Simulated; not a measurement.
# S2SrNi2, PBE: a self-consistent calculation at fixed positions

Program: an electronic-structure code (development build), plane waves with its own PAW datasets. The cell is a known structure type with other elements put in, at an estimated volume. It was generated, and needn't be a real material.

## Input

Lengths are in Å, energies in eV and positions fractional. Keys for the starting density, mixing and convergence are left out.

```yaml
crystal:
  lattice:
    - [0.0, 3.707555, 0.0]
    - [3.707555, 0.0, 0.0]
    - [1.853778, 1.853778, -6.273309]
  atoms:
    - { symbol: S, position: [0.36, 0.36, 0.28] }
    - { symbol: S, position: [0.64, 0.64, 0.72] }
    - { symbol: Sr, position: [0.0, 0.0, 0.0] }
    - { symbol: Ni, position: [0.75, 0.25, 0.5] }
    - { symbol: Ni, position: [0.25, 0.75, 0.5] }
kpoints:
  mp_grid: { grid: [5, 5, 3], shift: [0.5, 0.5, 0.5] }
magnetization:
  spin_polarized: false
scf:
  occupations: { method: gaussian, width: 0.0172 }
  lower_state_search: "off"
hamiltonian:
  pseudopotentials: { kind: paw }
  xc: pbe
basis:
  ecutwfc: 420
```

## Result

- Free energy: -17031.8488 eV per cell, -3406.3698 eV per atom (its zero depends on the PAW datasets)
- Energy extrapolated to zero smearing: -17031.8474 eV per cell
- Valence electrons: 58
- k-points at the start of the run: 24
- Spin: not polarised

Electrons near each atom are the smooth valence density's integral over a sphere (radii in Å: S 1.32, Sr 1.40, Ni 1.38). The spheres may overlap, only waves up to 11 Å⁻¹ are summed, and the values aren't ionic charges.

| Atom | Electrons |
|---|---|
| S 1 | 5.52 |
| S 2 | 5.52 |
| Sr 3 | 8.02 |
| Ni 4 | 17.91 |
| Ni 5 | 17.91 |

Long-wave Fourier components of the smooth valence density, as its integral over the cell times exp(-iG·r), in electrons:

| h k l | d, Å | Re | Im |
|---|---|---|---|
| 0 0 1 | 6.273 | -27.4 | 0.00 |
| 0 1 0 | 3.556 | 1.21 | 0.00 |
| 0 1 1 | 3.556 | 1.21 | 0.00 |
| 1 0 0 | 3.556 | 1.21 | 0.00 |
| 1 0 1 | 3.556 | 1.21 | 0.00 |
| 0 0 2 | 3.137 | 27.3 | 0.00 |
| 0 1 2 | 2.774 | 8.04 | 0.00 |
| 0 1 -1 | 2.774 | 8.04 | 0.00 |
| 1 0 2 | 2.774 | 8.04 | 0.00 |
| 1 0 -1 | 2.774 | 8.04 | 0.00 |
| 1 -1 0 | 2.622 | -17.5 | 0.00 |
| 1 1 1 | 2.622 | -17.5 | 0.00 |
| 1 -1 1 | 2.419 | 27.0 | 0.00 |
| 1 -1 -1 | 2.419 | 27.0 | 0.00 |

This state isn't known to be the ground state.
